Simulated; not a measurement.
# S2Ag2Mn2, PBEsol: a self-consistent calculation at fixed positions

Program: an electronic-structure code (development build), plane waves with its own PAW datasets. The cell is a known structure type with other elements put in, at an estimated volume. It was generated, and needn't be a real material.

## Input

Lengths are in Å, energies in eV and positions fractional. Keys for the starting density, mixing and convergence are left out.

```yaml
crystal:
  lattice:
    - [2.055537, 3.371891, 0.0]
    - [2.055537, -3.371891, 0.0]
    - [0.0, 0.0, -8.090513]
  atoms:
    - { symbol: S, position: [0.8, 0.2, 0.75] }
    - { symbol: S, position: [0.2, 0.8, 0.25] }
    - { symbol: Ag, position: [0.0, 0.0, 0.0] }
    - { symbol: Ag, position: [0.0, 0.0, 0.5] }
    - { symbol: Mn, position: [0.46, 0.54, 0.75] }
    - { symbol: Mn, position: [0.54, 0.46, 0.25] }
kpoints:
  mp_grid: { grid: [5, 5, 3], shift: [0.5, 0.5, 0.0] }
magnetization:
  spin_polarized: false
scf:
  occupations: { method: fermi_dirac }
  lower_state_search: "off"
hamiltonian:
  pseudopotentials: { kind: paw }
  xc: pbesol
basis:
  ecutwfc: 420
```

## Result

- Free energy: -24549.2938 eV per cell, -4091.5490 eV per atom (its zero depends on the PAW datasets)
- Energy extrapolated to zero smearing: -24549.1213 eV per cell
- Valence electrons: 80
- k-points at the start of the run: 18
- Spin: not polarised

Electrons near each atom are the smooth valence density's integral over a sphere (radii in Å: S 1.32, Ag 1.40, Mn 1.40). The spheres may overlap, only waves up to 11 Å⁻¹ are summed, and the values aren't ionic charges.

| Atom | Electrons |
|---|---|
| S 1 | 5.53 |
| S 2 | 5.53 |
| Ag 3 | 18.08 |
| Ag 4 | 18.08 |
| Mn 5 | 14.49 |
| Mn 6 | 14.49 |

Long-wave Fourier components of the smooth valence density, as its integral over the cell times exp(-iG·r), in electrons:

| h k l | d, Å | Re | Im |
|---|---|---|---|
| 0 0 2 | 4.045 | -1.55 | 0.00 |
| 0 1 0 | 3.510 | 7.82 | 0.00 |
| 1 0 0 | 3.510 | 7.82 | 0.00 |
| 1 -1 0 | 3.372 | 41.8 | 0.00 |
| 0 1 1 | 3.220 | 0.10 | 0.00 |
| 0 1 -1 | 3.220 | -0.10 | 0.00 |
| 1 0 1 | 3.220 | -0.10 | 0.00 |
| 1 0 -1 | 3.220 | 0.10 | 0.00 |
| 1 -1 1 | 3.112 | -13.4 | 0.00 |
| 1 -1 -1 | 3.112 | 13.4 | 0.00 |
| 0 1 2 | 2.651 | 40.1 | 0.00 |
| 0 1 -2 | 2.651 | 40.1 | 0.00 |
| 1 0 2 | 2.651 | 40.1 | 0.00 |
| 1 0 -2 | 2.651 | 40.1 | 0.00 |

This state isn't known to be the ground state.
